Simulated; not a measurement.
# LiN3, a composed functional: a self-consistent calculation at fixed positions

Program: an electronic-structure code (development build), plane waves with its own PAW datasets. The system is an isolated atom, molecule or cluster in a periodic box.

## Input

Lengths are in Å, energies in eV and positions fractional. Keys for the starting density, mixing and convergence are left out.

```yaml
crystal:
  lattice:
    - [12.084963, 0.0, 0.0]
    - [0.0, 13.513034, 0.0]
    - [0.0, 0.0, 13.484681]
  atoms:
    - { symbol: Li, position: [0.548817173, 0.469857638, 0.473455655] }
    - { symbol: "N", position: [0.444578807, 0.397595283, 0.398431284] }
    - { symbol: "N", position: [0.494032341, 0.47957108, 0.601568716] }
    - { symbol: "N", position: [0.555421193, 0.602404717, 0.419209004] }
kpoints:
  mp_grid: { grid: [1, 1, 1], shift: [0.0, 0.0, 0.0] }
magnetization:
  spin_polarized: false
scf:
  occupations: { method: fermi_dirac }
  lower_state_search: "off"
hamiltonian:
  pseudopotentials: { kind: paw }
  xc:
    exchange: { pbe: { weight: 1.0, kappa: 1.29, mu: 0.2409 } }
    correlation: pbesol
basis:
  ecutwfc: 420
```

## Result

- Free energy: -1352.0296 eV per cell, -338.0074 eV per atom (its zero depends on the PAW datasets)
- Energy extrapolated to zero smearing: -1351.8041 eV per cell
- Valence electrons: 18
- k-points at the start of the run: 1
- Spin: not polarised

Electrons near each atom are the smooth valence density's integral over a sphere (radii in Å: Li 1.40, N 1.02). The spheres may overlap, only waves up to 11 Å⁻¹ are summed, and the values aren't ionic charges.

| Atom | Electrons |
|---|---|
| Li 1 | 3.65 |
| N 2 | 4.10 |
| N 3 | 4.11 |
| N 4 | 4.09 |

Long-wave Fourier components of the smooth valence density, as its integral over the cell times exp(-iG·r), in electrons:

| h k l | d, Å | Re | Im |
|---|---|---|---|
| 0 1 0 | 13.513 | -15.5 | -1.10 |
| 0 0 1 | 13.485 | -14.9 | -2.85 |
| 1 0 0 | 12.085 | -16.7 | 0.52 |
| 0 1 1 | 9.545 | 12.8 | 2.48 |
| 0 1 -1 | 9.545 | 12.9 | -1.00 |
| 1 1 0 | 9.008 | 12.6 | 0.54 |
| 1 -1 0 | 9.008 | 16.3 | -1.55 |
| 1 0 1 | 9.000 | 13.9 | 1.77 |
| 1 0 -1 | 9.000 | 13.8 | -3.09 |
| 1 1 1 | 7.490 | -10.6 | -0.52 |
| 1 1 -1 | 7.490 | -10.4 | 0.33 |
| 1 -1 1 | 7.490 | -13.6 | -1.11 |
| 1 -1 -1 | 7.490 | -13.4 | 3.78 |
| 0 2 0 | 6.756 | 9.35 | 2.04 |

This state isn't known to be the ground state.
